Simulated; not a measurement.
# PdPtF5, r2SCAN: a self-consistent calculation at fixed positions

Program: an electronic-structure code (development build), plane waves with its own PAW datasets. The cell is a crystal's, with a point defect. It was generated, and needn't be a real material.

## Input

Lengths are in Å, energies in eV and positions fractional. Keys for the starting density, mixing and convergence are left out.

```yaml
crystal:
  lattice:
    - [4.960512, -0.02525, 0.031452]
    - [-2.502124, 4.356635, 0.012246]
    - [0.04437, -2.865409, 4.762656]
  atoms:
    - { symbol: Pd, position: [0.990159, 0.991075, 0.005711], spin: 1.0 }
    - { symbol: Pt, position: [0.501304, 0.997609, 0.483337] }
    - { symbol: F, position: [0.280162, 0.176834, 0.772715] }
    - { symbol: F, position: [0.920161, 0.506975, 0.722219] }
    - { symbol: F, position: [0.748027, 0.858417, 0.289594] }
    - { symbol: F, position: [0.41045, 0.132744, 0.247715] }
    - { symbol: F, position: [0.101579, 0.562069, 0.275903] }
kpoints:
  mp_grid: { grid: [4, 5, 4], shift: [0.5, 0.5, 0.0] }
magnetization:
  spin_polarized: true
scf:
  occupations: { method: fermi_dirac }
hamiltonian:
  pseudopotentials: { kind: paw }
  xc: r2scan
basis:
  ecutwfc: 500
```

## Result

- Free energy: -23564.5020 eV per cell, -3366.3574 eV per atom (its zero depends on the PAW datasets)
- Energy extrapolated to zero smearing: -23564.4992 eV per cell
- Valence electrons: 71
- k-points at the start of the run: 40
- Spin: collinear
- Total spin moment of the cell: about 1.0 μB

Electrons near each atom are the smooth valence density's integral over a sphere (radii in Å: Pd 1.40, Pt 1.40, F 0.96). The spheres may overlap, only waves up to 11 Å⁻¹ are summed, and the values aren't ionic charges. The spin moments are the program's own, from other spheres that don't overlap.

| Atom | Electrons | Spin moment, μB |
|---|---|---|
| Pd 1 | 16.98 | 1.17 |
| Pt 2 | 17.57 | -0.26 |
| F 3 | 6.72 | 0.06 |
| F 4 | 6.71 | 0.07 |
| F 5 | 6.83 | 0.04 |
| F 6 | 6.78 | -0.04 |
| F 7 | 6.76 | 0.04 |

Long-wave Fourier components of the smooth valence density, as its integral over the cell times exp(-iG·r), in electrons:

| h k l | d, Å | Re | Im |
|---|---|---|---|
| 0 0 1 | 4.781 | -2.14 | -8.21 |
| 0 1 -1 | 4.142 | -5.55 | 5.61 |
| 1 -1 0 | 4.137 | -2.06 | -7.22 |
| 1 0 0 | 4.128 | 4.55 | -2.95 |
| 0 1 0 | 3.737 | 24.5 | -1.72 |
| 1 -1 1 | 3.712 | 32.8 | 1.33 |
| 1 0 -1 | 3.653 | 21.2 | -6.81 |
| 1 0 1 | 2.775 | 20.8 | 3.15 |
| 1 -1 -1 | 2.755 | 16.6 | -3.60 |
| 0 1 -2 | 2.748 | 22.3 | -0.08 |
| 1 -2 1 | 2.512 | 7.83 | -4.49 |
| 1 1 -1 | 2.490 | 8.23 | -2.46 |
| 2 -1 0 | 2.480 | 4.57 | 4.91 |
| 0 1 1 | 2.408 | 8.02 | -7.04 |

This state isn't known to be the ground state.
